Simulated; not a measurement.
# In2Ge4La4, a composed functional: a self-consistent calculation at fixed positions

Program: an electronic-structure code (development build), plane waves with its own PAW datasets. The cell is a known structure type with other elements put in, then strained and with its atoms displaced. It was generated, and needn't be a real material.

## Input

Lengths are in Å, energies in eV and positions fractional. Keys for the starting density, mixing and convergence are left out.

```yaml
crystal:
  lattice:
    - [7.448232, 0.043072, 0.089482]
    - [0.043072, 7.425521, -0.148259]
    - [0.051642, -0.085564, 4.327384]
  atoms:
    - { symbol: In, position: [0.993519, 0.977342, 0.00331] }
    - { symbol: In, position: [0.493006, 0.492627, 0.983563] }
    - { symbol: Ge, position: [0.417079, 0.858307, 0.03479] }
    - { symbol: Ge, position: [0.103595, 0.371107, 0.012018] }
    - { symbol: Ge, position: [0.635374, 0.119593, 0.986488] }
    - { symbol: Ge, position: [0.873305, 0.588141, 0.980915] }
    - { symbol: La, position: [0.178279, 0.638542, 0.469998] }
    - { symbol: La, position: [0.334618, 0.182217, 0.521037] }
    - { symbol: La, position: [0.815576, 0.301475, 0.502036] }
    - { symbol: La, position: [0.695727, 0.827529, 0.489298] }
kpoints:
  mp_grid: { grid: [3, 3, 4], shift: [0.0, 0.0, 0.0] }
magnetization:
  spin_polarized: false
scf:
  occupations: { method: fermi_dirac }
  lower_state_search: "off"
hamiltonian:
  pseudopotentials: { kind: paw }
  xc: { exchange: r2scan, correlation: pbe }
basis:
  ecutwfc: 500
```

## Result

- Free energy: -53495.5085 eV per cell, -5349.5509 eV per atom (its zero depends on the PAW datasets)
- Energy extrapolated to zero smearing: -53495.4464 eV per cell
- Valence electrons: 126
- k-points at the start of the run: 19
- Spin: not polarised

Electrons near each atom are the smooth valence density's integral over a sphere (radii in Å: In 1.40, Ge 1.40, La 1.40). The spheres may overlap, only waves up to 11 Å⁻¹ are summed, and the values aren't ionic charges.

| Atom | Electrons |
|---|---|
| In 1 | 11.45 |
| In 2 | 11.51 |
| Ge 3 | 13.12 |
| Ge 4 | 13.29 |
| Ge 5 | 13.26 |
| Ge 6 | 13.23 |
| La 7 | 8.30 |
| La 8 | 8.27 |
| La 9 | 8.34 |
| La 10 | 8.31 |

Long-wave Fourier components of the smooth valence density, as its integral over the cell times exp(-iG·r), in electrons:

| h k l | d, Å | Re | Im |
|---|---|---|---|
| 1 0 0 | 7.446 | -0.46 | 5.62 |
| 0 1 0 | 7.421 | -3.20 | -2.15 |
| 1 1 0 | 5.289 | -10.8 | 1.90 |
| 1 -1 0 | 5.224 | -11.8 | 6.70 |
| 0 0 1 | 4.324 | 39.4 | -0.93 |
| 0 1 -1 | 3.803 | -4.90 | 2.46 |
| 1 0 1 | 3.779 | -3.36 | 3.21 |
| 2 0 0 | 3.723 | 10.6 | 1.55 |
| 0 2 0 | 3.710 | 8.38 | 2.68 |
| 1 0 -1 | 3.700 | 3.19 | 3.36 |
| 0 1 1 | 3.673 | 1.40 | -0.99 |
| 1 -1 1 | 3.407 | 0.61 | 5.52 |
| 1 1 -1 | 3.366 | 1.02 | -3.79 |
| 2 1 0 | 3.344 | -13.5 | 1.01 |

This state isn't known to be the ground state.
